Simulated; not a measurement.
# NaS2Cr, r2SCAN: a self-consistent calculation at fixed positions

Program: an electronic-structure code (development build), plane waves with its own PAW datasets. The cell is strained, with displaced atoms. It was generated, and needn't be a real material.

## Input

Lengths are in Å, energies in eV and positions fractional. Keys for the starting density, mixing and convergence are left out.

```yaml
crystal:
  lattice:
    - [3.629832, -0.000336, -0.008363]
    - [-1.815207, 3.136497, 0.008846]
    - [-1.830388, 1.055513, 6.669903]
  atoms:
    - { symbol: Na, position: [0.498096, 0.486262, 0.49828] }
    - { symbol: S, position: [0.297925, 0.764387, 0.790454] }
    - { symbol: S, position: [0.709184, 0.259832, 0.207418] }
    - { symbol: Cr, position: [0.039188, 0.009691, 0.005847] }
kpoints:
  mp_grid: { grid: [6, 6, 3], shift: [0.0, 0.5, 0.5] }
magnetization:
  spin_polarized: false
scf:
  occupations: { method: fermi_dirac }
  lower_state_search: "off"
hamiltonian:
  pseudopotentials: { kind: paw }
  xc: r2scan
basis:
  ecutwfc: 500
```

## Result

- Free energy: -6685.4317 eV per cell, -1671.3579 eV per atom (its zero depends on the PAW datasets)
- Energy extrapolated to zero smearing: -6685.3205 eV per cell
- Valence electrons: 35
- k-points at the start of the run: 54
- Spin: not polarised

Electrons near each atom are the smooth valence density's integral over a sphere (radii in Å: Na 1.40, S 1.32, Cr 1.40). The spheres may overlap, only waves up to 11 Å⁻¹ are summed, and the values aren't ionic charges.

| Atom | Electrons |
|---|---|
| Na 1 | 8.28 |
| S 2 | 5.33 |
| S 3 | 5.38 |
| Cr 4 | 13.11 |

Long-wave Fourier components of the smooth valence density, as the integral over the cell of the density times exp(-iG·r), in electrons:

| h k l | d, Å | Re | Im |
|---|---|---|---|
| 0 0 1 | 6.664 | 7.08 | -0.52 |
| 0 0 2 | 3.332 | 11.3 | -0.65 |
| 1 -1 -1 | 3.107 | 2.72 | -0.84 |
| 1 0 0 | 3.102 | 0.93 | -2.38 |
| 0 1 0 | 3.097 | 2.86 | -1.17 |
| 1 0 -1 | 2.999 | 10.5 | -1.81 |
| 0 1 1 | 2.995 | 10.8 | 0.09 |
| 1 -1 0 | 2.993 | 10.7 | -2.52 |
| 1 -1 -2 | 2.667 | 18.8 | -1.42 |
| 1 0 1 | 2.657 | 18.0 | -2.31 |
| 0 1 -1 | 2.653 | 18.8 | -0.06 |
| 1 0 -2 | 2.473 | 1.05 | -1.33 |
| 0 1 2 | 2.471 | 0.18 | -1.63 |
| 1 -1 1 | 2.464 | 0.06 | -1.52 |

This state isn't known to be the ground state. Spin polarisation was switched off, and a magnetic state may lie much lower.
